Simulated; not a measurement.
# Sb2Na6, a composed functional: a self-consistent calculation at fixed positions

Program: an electronic-structure code (development build), plane waves with its own PAW datasets. The cell is disordered. It was generated, and needn't be a real material.

## Input

Lengths are in Å, energies in eV and positions fractional. Keys for the starting density, mixing and convergence are left out.

```yaml
crystal:
  lattice:
    - [7.109034, 0.060116, -0.364321]
    - [1.147114, 6.185288, 0.736095]
    - [-0.419694, -0.563323, 5.525703]
  atoms:
    - { symbol: Sb, position: [0.76543, 0.212499, 0.368087] }
    - { symbol: Sb, position: [0.329547, 0.328562, 0.807888] }
    - { symbol: Na, position: [0.052955, 0.946383, 0.771442] }
    - { symbol: Na, position: [0.205119, 0.107486, 0.29396] }
    - { symbol: Na, position: [0.073881, 0.617961, 0.33174] }
    - { symbol: Na, position: [0.603059, 0.905761, 0.72901] }
    - { symbol: Na, position: [0.795473, 0.408038, 0.871423] }
    - { symbol: Na, position: [0.512123, 0.678697, 0.216021] }
kpoints:
  mp_grid: { grid: [3, 3, 3], shift: [0.0, 0.0, 0.5] }
magnetization:
  spin_polarized: false
scf:
  occupations: { method: fermi_dirac }
  lower_state_search: "off"
hamiltonian:
  pseudopotentials: { kind: paw }
  xc:
    exchange: { pbe: { weight: 1.0, kappa: 1.017, mu: 0.1926 } }
    correlation: pbesol
basis:
  ecutwfc: 420
```

## Result

- Free energy: -21863.0286 eV per cell, -2732.8786 eV per atom (its zero depends on the PAW datasets)
- Energy extrapolated to zero smearing: -21862.9670 eV per cell
- Valence electrons: 84
- k-points at the start of the run: 14
- Spin: not polarised

Electrons near each atom are the smooth valence density's integral over a sphere (radii in Å: Sb 1.40, Na 1.40). The spheres may overlap, only waves up to 11 Å⁻¹ are summed, and the values aren't ionic charges.

| Atom | Electrons |
|---|---|
| Sb 1 | 13.05 |
| Sb 2 | 13.01 |
| Na 3 | 8.26 |
| Na 4 | 8.29 |
| Na 5 | 8.22 |
| Na 6 | 8.26 |
| Na 7 | 8.29 |
| Na 8 | 8.23 |

Long-wave Fourier components of the smooth valence density, as its integral over the cell times exp(-iG·r), in electrons:

| h k l | d, Å | Re | Im |
|---|---|---|---|
| 1 0 0 | 6.939 | -0.12 | 0.77 |
| 0 1 0 | 6.224 | 1.26 | -14.0 |
| 0 0 1 | 5.523 | -2.96 | 1.67 |
| 1 1 0 | 5.129 | 4.86 | -2.12 |
| 1 0 -1 | 4.623 | -6.67 | 0.29 |
| 1 -1 0 | 4.258 | 1.02 | 1.42 |
| 0 1 1 | 4.187 | -3.39 | 5.02 |
| 0 1 -1 | 4.077 | -11.3 | -2.96 |
| 1 0 1 | 4.072 | -3.86 | -7.01 |
| 1 1 -1 | 3.905 | 6.56 | 3.80 |
| 1 1 1 | 3.627 | -12.5 | -14.4 |
| 1 -1 -1 | 3.544 | 5.91 | -16.1 |
| 2 0 0 | 3.470 | -8.39 | -7.39 |
| 2 1 0 | 3.301 | 19.6 | 17.9 |

This state isn't known to be the ground state.
